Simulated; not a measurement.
# Al4Eu2, BLYP: a self-consistent calculation at fixed positions

Program: an electronic-structure code (development build), plane waves with its own PAW datasets. The cell is a slab in vacuum. It was generated, and needn't be a real material.

## Input

Lengths are in Å, energies in eV and positions fractional. Keys for the starting density, mixing and convergence are left out.

```yaml
crystal:
  lattice:
    - [5.598234, 0.0, 0.0]
    - [-0.105937, 5.579041, 0.0]
    - [0.0, 0.0, 20.13185575]
  atoms:
    - { symbol: Al, position: [0.532615, 0.693687, 0.48062844] }
    - { symbol: Al, position: [0.785514, 0.006057, 0.57778358] }
    - { symbol: Al, position: [0.311257, 0.939971, 0.57659677] }
    - { symbol: Al, position: [0.556723, 0.23517, 0.47425254] }
    - { symbol: Eu, position: [0.044518, 0.888672, 0.42221642], spin: 7.0 }
    - { symbol: Eu, position: [0.090091, 0.395992, 0.52600804], spin: 7.0 }
kpoints:
  mp_grid: { grid: [3, 3, 1], shift: [0.0, 0.0, 0.0] }
magnetization:
  spin_polarized: true
scf:
  occupations: { method: fermi_dirac, width: 0.0544 }
hamiltonian:
  pseudopotentials: { kind: paw }
  xc: blyp
efield:
  axis: 3
  dipole_correction: true
  amplitude: 0.139
basis:
  ecutwfc: 420
```

## Result

- Free energy: -19735.8529 eV per cell, -3289.3088 eV per atom (its zero depends on the PAW datasets)
- Energy extrapolated to zero smearing: -19735.8196 eV per cell
- Valence electrons: 46
- k-points at the start of the run: 5
- Spin: collinear
- Total spin moment of the cell: about 14.5 μB

Electrons near each atom are the smooth valence density's integral over a sphere (radii in Å: Al 1.40, Eu 1.40). The spheres may overlap, only waves up to 11 Å⁻¹ are summed, and the values aren't ionic charges. The spin moments are the program's own, from other spheres that don't overlap.

| Atom | Electrons | Spin moment, μB |
|---|---|---|
| Al 1 | 2.04 | 0.01 |
| Al 2 | 1.91 | 0.02 |
| Al 3 | 1.95 | 0.02 |
| Al 4 | 2.00 | 0.01 |
| Eu 5 | 14.82 | 6.92 |
| Eu 6 | 14.90 | 6.75 |

Long-wave Fourier components of the smooth valence density, as its integral over the cell times exp(-iG·r), in electrons:

| h k l | d, Å | Re | Im |
|---|---|---|---|
| 0 0 1 | 20.132 | -42.1 | -3.23 |
| 0 0 2 | 10.066 | 32.1 | 5.30 |
| 0 0 3 | 6.711 | -19.3 | -5.36 |
| 1 0 0 | 5.597 | 21.0 | -10.1 |
| 0 1 0 | 5.579 | 2.74 | 0.85 |
| 1 0 1 | 5.393 | -19.7 | 5.71 |
| 1 0 -1 | 5.393 | -18.8 | 13.4 |
| 0 1 1 | 5.376 | 3.92 | -4.81 |
| 0 1 -1 | 5.376 | -6.26 | 5.00 |
| 0 0 4 | 5.033 | 7.55 | 3.11 |
| 1 0 2 | 4.892 | 15.1 | -1.75 |
| 1 0 -2 | 4.892 | 14.0 | -14.1 |
| 0 1 2 | 4.880 | -11.8 | 6.36 |
| 0 1 -2 | 4.880 | 6.16 | -11.5 |

This state isn't known to be the ground state.
